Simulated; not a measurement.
# SbNaF6, a composed functional: a self-consistent calculation at fixed positions

Program: an electronic-structure code (development build), plane waves with its own PAW datasets. The cell is strained, with displaced atoms. It was generated, and needn't be a real material.

## Input

Lengths are in Å, energies in eV and positions fractional. Keys for the starting density, mixing and convergence are left out.

```yaml
crystal:
  lattice:
    - [0.023159, 4.083203, 4.120038]
    - [4.130722, 0.016621, 4.126576]
    - [4.149219, 4.108237, -0.001876]
  atoms:
    - { symbol: Sb, position: [0.024459, 0.989785, 0.001474] }
    - { symbol: Na, position: [0.483962, 0.516143, 0.508192] }
    - { symbol: F, position: [0.798034, 0.236516, 0.204068] }
    - { symbol: F, position: [0.23804, 0.785567, 0.223995] }
    - { symbol: F, position: [0.238908, 0.727682, 0.784108] }
    - { symbol: F, position: [0.780075, 0.217451, 0.766362] }
    - { symbol: F, position: [0.233272, 0.224462, 0.762902] }
    - { symbol: F, position: [0.768435, 0.793861, 0.229266] }
kpoints:
  mp_grid: { grid: [4, 4, 4], shift: [0.5, 0.5, 0.0] }
magnetization:
  spin_polarized: false
scf:
  occupations: { method: fermi_dirac }
  lower_state_search: "off"
hamiltonian:
  pseudopotentials: { kind: paw }
  xc: { exchange: pbe, correlation: none }
basis:
  ecutwfc: 420
```

## Result

- Free energy: -12686.8257 eV per cell, -1585.8532 eV per atom (its zero depends on the PAW datasets)
- Energy extrapolated to zero smearing: -12686.8257 eV per cell
- Valence electrons: 66
- k-points at the start of the run: 32
- Spin: not polarised

Electrons near each atom are the smooth valence density's integral over a sphere (radii in Å: Sb 1.40, Na 1.40, F 0.96). The spheres may overlap, only waves up to 11 Å⁻¹ are summed, and the values aren't ionic charges.

| Atom | Electrons |
|---|---|
| Sb 1 | 14.54 |
| Na 2 | 8.52 |
| F 3 | 6.76 |
| F 4 | 6.81 |
| F 5 | 6.71 |
| F 6 | 6.71 |
| F 7 | 6.77 |
| F 8 | 6.75 |

Long-wave Fourier components of the smooth valence density, as its integral over the cell times exp(-iG·r), in electrons:

| h k l | d, Å | Re | Im |
|---|---|---|---|
| 0 0 1 | 4.767 | 9.85 | 0.54 |
| 1 1 1 | 4.764 | 7.51 | -0.74 |
| 0 1 0 | 4.738 | 8.72 | 1.22 |
| 1 0 0 | 4.728 | 8.93 | -2.77 |
| 0 1 1 | 4.128 | 30.4 | -2.52 |
| 1 1 0 | 4.124 | 30.5 | -1.05 |
| 1 0 1 | 4.087 | 30.4 | -1.73 |
| 1 2 1 | 2.919 | 5.16 | -2.44 |
| 1 1 2 | 2.919 | 4.69 | -2.42 |
| 1 0 -1 | 2.916 | 5.41 | 0.66 |
| 0 1 -1 | 2.906 | 4.99 | 2.31 |
| 2 1 1 | 2.900 | 4.60 | -1.23 |
| 1 -1 0 | 2.890 | 4.84 | 2.95 |
| 1 2 2 | 2.494 | 1.91 | 0.19 |

This state isn't known to be the ground state.
